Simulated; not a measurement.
# O7AsNb2Ga2, r2SCAN with spin-orbit coupling: a self-consistent calculation at fixed positions

Program: an electronic-structure code (development build), plane waves with its own PAW datasets. The cell is a crystal's, with a point defect. It was generated, and needn't be a real material.

## Input

Lengths are in Å, energies in eV and positions fractional. Keys for the starting density, mixing and convergence are left out.

```yaml
crystal:
  lattice:
    - [-0.004216, 3.905171, -4.9e-05]
    - [6.499405, -1.959623, 0.039199]
    - [2.047847, -0.002178, -6.469037]
  atoms:
    - { symbol: O, position: [0.092213, 0.275482, 0.482138] }
    - { symbol: O, position: [0.85781, 0.719045, 0.514761] }
    - { symbol: As, position: [0.257963, 0.527339, 0.852711] }
    - { symbol: O, position: [0.758597, 0.49586, 0.152367] }
    - { symbol: Nb, position: [0.085924, 0.209781, 0.764536] }
    - { symbol: Nb, position: [0.892121, 0.805735, 0.211088] }
    - { symbol: O, position: [0.358693, 0.716301, 0.192795] }
    - { symbol: O, position: [0.612594, 0.261537, 0.810905] }
    - { symbol: O, position: [0.08669, 0.111444, 0.114994] }
    - { symbol: O, position: [0.936313, 0.896243, 0.868244] }
    - { symbol: Ga, position: [0.194725, 0.394433, 0.205581] }
    - { symbol: Ga, position: [0.812211, 0.615546, 0.817312] }
kpoints:
  mp_grid: { grid: [5, 3, 3], shift: [0.0, 0.0, 0.5] }
magnetization:
  noncollinear: true
  spin_orbit: true
scf:
  occupations: { method: gaussian, width: 0.206 }
hamiltonian:
  pseudopotentials: { kind: paw_fr }
  xc: r2scan
total_charge: -1
basis:
  ecutwfc: 500
```

## Result

- Free energy: -25527.1172 eV per cell, -2127.2598 eV per atom (its zero depends on the PAW datasets)
- Energy extrapolated to zero smearing: -25527.1172 eV per cell
- Valence electrons: 110
- k-points at the start of the run: 23
- Spin: spinor wavefunctions, with every site's spin moment under 0.01 μB

Electrons near each atom are the smooth valence density's integral over a sphere (radii in Å: O 0.95, As 1.40, Nb 1.40, Ga 1.40). The spheres may overlap, only waves up to 11 Å⁻¹ are summed, and the values aren't ionic charges.

| Atom | Electrons |
|---|---|
| O 1 | 5.84 |
| O 2 | 5.70 |
| As 3 | 15.44 |
| O 4 | 5.79 |
| Nb 5 | 12.11 |
| Nb 6 | 11.73 |
| O 7 | 5.80 |
| O 8 | 5.79 |
| O 9 | 5.80 |
| O 10 | 5.82 |
| Ga 11 | 12.85 |
| Ga 12 | 13.42 |

Long-wave Fourier components of the smooth valence density, as its integral over the cell times exp(-iG·r), in electrons:

| h k l | d, Å | Re | Im |
|---|---|---|---|
| 0 0 1 | 6.481 | 24.1 | 6.34 |
| 0 1 0 | 6.206 | -25.4 | 2.11 |
| 0 1 1 | 5.341 | -0.46 | -1.44 |
| 0 1 -1 | 3.938 | -13.3 | 6.77 |
| 1 -1 0 | 3.727 | 26.2 | 8.14 |
| 1 0 0 | 3.723 | 29.4 | -5.86 |
| 1 -1 -1 | 3.363 | -2.01 | 2.16 |
| 1 0 1 | 3.360 | -4.90 | -3.66 |
| 0 1 2 | 3.301 | 8.14 | -6.87 |
| 0 0 2 | 3.241 | -29.3 | 6.30 |
| 0 2 1 | 3.191 | 34.3 | -0.76 |
| 1 -1 1 | 3.114 | 7.27 | 0.03 |
| 1 0 -1 | 3.111 | 6.48 | -3.80 |
| 0 2 0 | 3.103 | -8.78 | -4.01 |

This state isn't known to be the ground state.
